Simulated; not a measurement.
# Fe2O6Ba2, BLYP: a self-consistent calculation at fixed positions

Program: an electronic-structure code (development build), plane waves with its own PAW datasets. The cell matches entry 4124844 of the Crystallography Open Database, at 1.044 times its volume per atom.

## Input

Lengths are in Å, energies in eV and positions fractional. Keys for the starting density, mixing and convergence are left out.

```yaml
crystal:
  lattice:
    - [4.07769385, 4.07769385, 0.0]
    - [4.07769385, -4.07769385, 0.0]
    - [0.0, 0.0, 4.07769385]
  atoms:
    - { symbol: Fe, position: [0.0, 0.5, 0.5], spin: 4.0 }
    - { symbol: Fe, position: [0.5, 0.0, 0.5], spin: 4.0 }
    - { symbol: O, position: [0.0, 0.5, 0.0], spin: 0.0 }
    - { symbol: O, position: [0.5, 0.0, 0.0], spin: 0.0 }
    - { symbol: O, position: [0.25, 0.75, 0.5], spin: 0.0 }
    - { symbol: O, position: [0.75, 0.25, 0.5], spin: 0.0 }
    - { symbol: O, position: [0.25, 0.25, 0.5], spin: 0.0 }
    - { symbol: O, position: [0.75, 0.75, 0.5], spin: 0.0 }
    - { symbol: Ba, position: [0.0, 0.0, 0.0], spin: 0.0 }
    - { symbol: Ba, position: [0.5, 0.5, 0.0], spin: 0.0 }
kpoints:
  mp_grid: { grid: [3, 3, 5], shift: [0.5, 0.5, 0.5] }
magnetization:
  spin_polarized: true
scf:
  occupations: { method: fermi_dirac }
hamiltonian:
  pseudopotentials: { kind: paw }
  xc: blyp
basis:
  ecutwfc: 420
```

## Result

- Free energy: -24334.0083 eV per cell, -2433.4008 eV per atom (its zero depends on the PAW datasets)
- Energy extrapolated to zero smearing: -24333.9588 eV per cell
- Valence electrons: 88
- k-points at the start of the run: 9
- Spin: collinear
- Total spin moment of the cell: about 7.6 μB

Electrons near each atom are the smooth valence density's integral over a sphere (radii in Å: Fe 1.40, O 0.95, Ba 1.40). The spheres may overlap, only waves up to 11 Å⁻¹ are summed, and the values aren't ionic charges. The spin moments are the program's own, from other spheres that don't overlap.

| Atom | Electrons | Spin moment, μB |
|---|---|---|
| Fe 1 | 15.71 | 2.98 |
| Fe 2 | 15.71 | 2.98 |
| O 3 | 5.59 | 0.18 |
| O 4 | 5.59 | 0.18 |
| O 5 | 5.59 | 0.18 |
| O 6 | 5.59 | 0.18 |
| O 7 | 5.59 | 0.18 |
| O 8 | 5.59 | 0.18 |
| Ba 9 | 7.41 | 0.01 |
| Ba 10 | 7.41 | 0.01 |

Long-wave Fourier components of the smooth valence density, as its integral over the cell times exp(-iG·r), in electrons:

| h k l | d, Å | Re | Im |
|---|---|---|---|
| 0 0 1 | 4.078 | -25.3 | 0.00 |
| 1 1 0 | 4.078 | -25.3 | 0.00 |
| 1 -1 0 | 4.078 | -25.3 | 0.00 |
| 0 2 0 | 2.883 | 19.5 | 0.00 |
| 1 1 1 | 2.883 | 19.5 | 0.00 |
| 1 1 -1 | 2.883 | 19.5 | 0.00 |
| 1 -1 1 | 2.883 | 19.5 | 0.00 |
| 1 -1 -1 | 2.883 | 19.5 | 0.00 |
| 2 0 0 | 2.883 | 19.5 | 0.00 |
| 0 2 1 | 2.354 | 6.71 | 0.00 |
| 0 2 -1 | 2.354 | 6.71 | 0.00 |
| 2 0 1 | 2.354 | 6.71 | 0.00 |
| 2 0 -1 | 2.354 | 6.71 | 0.00 |
| 0 0 2 | 2.039 | 37.6 | 0.00 |

This state isn't known to be the ground state.
